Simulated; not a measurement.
# Cu2Hf4SeS7, a composed functional: a self-consistent calculation at fixed positions

Program: an electronic-structure code (development build), plane waves with its own PAW datasets. The cell is a crystal's, with a point defect. It was generated, and needn't be a real material.

## Input

Lengths are in Å, energies in eV and positions fractional. Keys for the starting density, mixing and convergence are left out.

```yaml
crystal:
  lattice:
    - [-0.015007, 5.298918, 5.212696]
    - [5.205191, -0.002541, 5.20023]
    - [5.162967, 5.244229, 0.039682]
  atoms:
    - { symbol: Cu, position: [0.119794, 0.110584, 0.167284] }
    - { symbol: Cu, position: [0.861606, 0.918343, 0.886998] }
    - { symbol: Hf, position: [0.505359, 0.453817, 0.53807] }
    - { symbol: Hf, position: [0.987433, 0.563709, 0.517634] }
    - { symbol: Hf, position: [0.437516, 0.533794, 0.010125] }
    - { symbol: Hf, position: [0.511239, 0.004002, 0.507946] }
    - { symbol: Se, position: [0.23949, 0.279366, 0.21856] }
    - { symbol: S, position: [0.225324, 0.699755, 0.755542] }
    - { symbol: S, position: [0.31055, 0.201851, 0.742876] }
    - { symbol: S, position: [0.779944, 0.281626, 0.731385] }
    - { symbol: S, position: [0.762382, 0.191281, 0.302621] }
    - { symbol: S, position: [0.732848, 0.722283, 0.788306] }
    - { symbol: S, position: [0.233378, 0.720799, 0.25602] }
    - { symbol: S, position: [0.720367, 0.779016, 0.234874] }
kpoints:
  mp_grid: { grid: [3, 3, 3], shift: [0.0, 0.5, 0.0] }
magnetization:
  spin_polarized: false
scf:
  occupations: { method: gaussian, width: 0.0688 }
  lower_state_search: "off"
hamiltonian:
  pseudopotentials: { kind: paw }
  xc: { exchange: r2scan, correlation: pbe }
basis:
  ecutwfc: 500
```

## Result

- Free energy: -88019.0662 eV per cell, -6287.0762 eV per atom (its zero depends on the PAW datasets)
- Energy extrapolated to zero smearing: -88019.0581 eV per cell
- Valence electrons: 200
- k-points at the start of the run: 14
- Spin: not polarised

Electrons near each atom are the smooth valence density's integral over a sphere (radii in Å: Cu 1.40, Hf 1.40, Se 1.40, S 1.32). The spheres may overlap, only waves up to 11 Å⁻¹ are summed, and the values aren't ionic charges.

| Atom | Electrons |
|---|---|
| Cu 1 | 18.94 |
| Cu 2 | 18.83 |
| Hf 3 | 24.00 |
| Hf 4 | 24.22 |
| Hf 5 | 24.20 |
| Hf 6 | 24.15 |
| Se 7 | 15.55 |
| S 8 | 5.54 |
| S 9 | 5.73 |
| S 10 | 5.56 |
| S 11 | 5.65 |
| S 12 | 5.65 |
| S 13 | 5.93 |
| S 14 | 5.52 |

Long-wave Fourier components of the smooth valence density, as its integral over the cell times exp(-iG·r), in electrons:

| h k l | d, Å | Re | Im |
|---|---|---|---|
| 1 0 0 | 6.055 | -19.8 | -12.3 |
| 0 1 0 | 6.036 | -16.6 | -5.06 |
| 1 1 1 | 6.032 | 19.3 | 3.09 |
| 0 0 1 | 5.971 | -21.0 | -5.25 |
| 1 0 1 | 5.272 | -13.5 | -19.3 |
| 0 1 1 | 5.191 | -8.60 | -2.63 |
| 1 1 0 | 5.186 | -4.81 | 22.3 |
| 1 -1 0 | 3.720 | 36.0 | 5.63 |
| 2 1 1 | 3.716 | -20.5 | -3.15 |
| 1 1 2 | 3.679 | -17.7 | 25.2 |
| 0 1 -1 | 3.679 | 33.9 | 9.88 |
| 1 2 1 | 3.679 | -14.8 | 22.9 |
| 1 0 -1 | 3.659 | 41.1 | -2.90 |
| 2 0 1 | 3.187 | -69.4 | 29.3 |

This state isn't known to be the ground state.
